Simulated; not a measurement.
# Ag3Fe3STe5, a composed functional +U: a self-consistent calculation at fixed positions

Program: an electronic-structure code (development build), plane waves with its own PAW datasets. The cell is a crystal's, with a point defect. It was generated, and needn't be a real material.

## Input

Lengths are in Å, energies in eV and positions fractional. Keys for the starting density, mixing and convergence are left out.

```yaml
crystal:
  lattice:
    - [4.047235, 6.633098, 0.051203]
    - [-3.798328, 6.489392, 0.059135]
    - [-0.005938, 0.047694, 5.527452]
  symmetry: { detect: false, time_reversal: true }
  atoms:
    - { symbol: Ag, position: [0.995305, 0.006356, 0.987064] }
    - { symbol: Fe, position: [0.495136, 0.496599, 0.501657], spin: 4.0 }
    - { symbol: Fe, position: [0.987655, 0.505756, 0.499329], spin: -4.0 }
    - { symbol: Fe, position: [0.502261, 0.009093, 0.514359], spin: -4.0 }
    - { symbol: S, position: [0.164733, 0.651068, 0.738287] }
    - { symbol: Te, position: [0.160936, 0.180705, 0.751943] }
    - { symbol: Te, position: [0.653696, 0.187018, 0.745732] }
    - { symbol: Te, position: [0.844503, 0.331641, 0.240507] }
    - { symbol: Te, position: [0.341716, 0.838502, 0.247005] }
    - { symbol: Te, position: [0.816329, 0.83898, 0.240594] }
    - { symbol: Ag, position: [0.326626, 0.319236, 0.23621] }
    - { symbol: Ag, position: [0.673977, 0.647656, 0.751736] }
kpoints:
  mp_grid: { grid: [3, 3, 3], shift: [0.0, 0.0, 0.5] }
magnetization:
  spin_polarized: true
scf:
  occupations: { method: fermi_dirac }
  lower_state_search: standard
hamiltonian:
  pseudopotentials: { kind: paw }
  xc:
    exchange: { pbe: { weight: 1.0, kappa: 1.23, mu: 0.1706 } }
    correlation: { pbe: 1.0 }
  hubbard:
    projectors: all-electron-ortho-atomic
    sites: [{ species: Fe, l: d, u_eff: 5.1 }]
basis:
  ecutwfc: 420
```

## Result

- Free energy: -71641.1466 eV per cell, -5970.0956 eV per atom (its zero depends on the PAW datasets)
- Energy extrapolated to zero smearing: -71641.0372 eV per cell
- Valence electrons: 191
- k-points at the start of the run: 14
- Spin: collinear
- Total spin moment of the cell: about -9.7 μB

Electrons near each atom are the smooth valence density's integral over a sphere (radii in Å: Ag 1.40, Fe 1.40, S 1.32, Te 1.40). The spheres may overlap, only waves up to 11 Å⁻¹ are summed, and the values aren't ionic charges. The spin moments are the program's own, from other spheres that don't overlap.

| Atom | Electrons | Spin moment, μB |
|---|---|---|
| Ag 1 | 18.34 | 0.03 |
| Fe 2 | 15.35 | -3.22 |
| Fe 3 | 15.44 | -3.18 |
| Fe 4 | 15.45 | -3.15 |
| S 5 | 5.13 | 0.00 |
| Te 6 | 14.16 | 0.06 |
| Te 7 | 14.22 | 0.04 |
| Te 8 | 14.14 | 0.06 |
| Te 9 | 14.08 | 0.06 |
| Te 10 | 14.12 | 0.04 |
| Ag 11 | 17.95 | -0.01 |
| Ag 12 | 17.99 | -0.02 |

Long-wave Fourier components of the smooth valence density, as its integral over the cell times exp(-iG·r), in electrons:

| h k l | d, Å | Re | Im |
|---|---|---|---|
| 1 0 0 | 6.843 | -5.47 | 9.45 |
| 0 1 0 | 6.622 | 1.24 | -13.1 |
| 1 1 0 | 6.557 | -9.09 | -9.71 |
| 0 0 1 | 5.527 | -23.1 | -5.76 |
| 1 0 1 | 4.314 | 15.8 | -3.99 |
| 1 0 -1 | 4.286 | 41.0 | 3.01 |
| 0 1 1 | 4.266 | 30.5 | -0.93 |
| 1 1 1 | 4.262 | 37.5 | -0.52 |
| 0 1 -1 | 4.221 | 25.4 | -1.12 |
| 1 1 -1 | 4.191 | 16.5 | -1.96 |
| 1 -1 0 | 3.921 | 16.2 | -1.88 |
| 2 1 0 | 3.880 | 1.09 | -2.15 |
| 1 2 0 | 3.759 | 15.6 | 3.70 |
| 2 0 0 | 3.422 | 9.31 | 8.07 |

This state isn't known to be the ground state.
